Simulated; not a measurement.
# Ti2Ga2Tb2, r2SCAN: a self-consistent calculation at fixed positions

Program: an electronic-structure code (development build), plane waves with its own PAW datasets. The cell is a known structure type with other elements put in, then strained and with its atoms displaced. It was generated, and needn't be a real material.

## Input

Lengths are in Å, energies in eV and positions fractional. Keys for the starting density, mixing and convergence are left out.

```yaml
crystal:
  lattice:
    - [4.118154, 0.037314, -0.000209]
    - [0.037314, 4.093077, 0.03263]
    - [-0.000392, 0.061413, 7.697977]
  atoms:
    - { symbol: Ti, position: [0.790469, 0.266121, 0.010904], spin: 1.0 }
    - { symbol: Ti, position: [0.238689, 0.734217, 0.998438], spin: 1.0 }
    - { symbol: Ga, position: [0.224737, 0.30175, 0.234203] }
    - { symbol: Ga, position: [0.71011, 0.779731, 0.779563] }
    - { symbol: Tb, position: [0.298399, 0.245883, 0.65514], spin: 6.0 }
    - { symbol: Tb, position: [0.687604, 0.710992, 0.355641], spin: 6.0 }
kpoints:
  mp_grid: { grid: [5, 5, 3], shift: [0.0, 0.5, 0.0] }
magnetization:
  spin_polarized: true
scf:
  occupations: { method: gaussian, width: 0.0182 }
hamiltonian:
  pseudopotentials: { kind: paw }
  xc: r2scan
basis:
  ecutwfc: 500
```

## Result

- Free energy: -32504.9809 eV per cell, -5417.4968 eV per atom (its zero depends on the PAW datasets)
- Energy extrapolated to zero smearing: -32504.9807 eV per cell
- Valence electrons: 88
- k-points at the start of the run: 38
- Spin: collinear
- Total spin moment of the cell: about 16.2 μB

Electrons near each atom are the smooth valence density's integral over a sphere (radii in Å: Ti 1.40, Ga 1.40, Tb 1.40). The spheres may overlap, only waves up to 11 Å⁻¹ are summed, and the values aren't ionic charges. The spin moments are the program's own, from other spheres that don't overlap.

| Atom | Electrons | Spin moment, μB |
|---|---|---|
| Ti 1 | 10.88 | 0.91 |
| Ti 2 | 10.92 | 0.89 |
| Ga 3 | 12.41 | -0.06 |
| Ga 4 | 12.37 | -0.07 |
| Tb 5 | 16.71 | 6.19 |
| Tb 6 | 16.71 | 6.20 |

Long-wave Fourier components of the smooth valence density, as its integral over the cell times exp(-iG·r), in electrons:

| h k l | d, Å | Re | Im |
|---|---|---|---|
| 0 0 1 | 7.697 | 5.05 | -0.10 |
| 1 0 0 | 4.118 | -7.65 | -0.89 |
| 0 1 0 | 4.092 | -6.30 | -0.05 |
| 0 0 2 | 3.849 | -11.0 | 1.27 |
| 0 1 1 | 3.637 | 1.01 | 8.39 |
| 1 0 -1 | 3.631 | 6.73 | 3.64 |
| 1 0 1 | 3.630 | 8.69 | -3.43 |
| 0 1 -1 | 3.590 | -0.79 | -7.47 |
| 1 1 0 | 2.929 | -24.0 | -3.94 |
| 1 -1 0 | 2.877 | 23.4 | 7.27 |
| 0 1 2 | 2.826 | -25.9 | 0.12 |
| 1 0 -2 | 2.812 | 28.3 | 4.10 |
| 1 0 2 | 2.811 | -18.0 | -0.65 |
| 0 1 -2 | 2.781 | 26.3 | 3.16 |

This state isn't known to be the ground state. An open f shell has many self-consistent states, and a run often ends in a higher one.
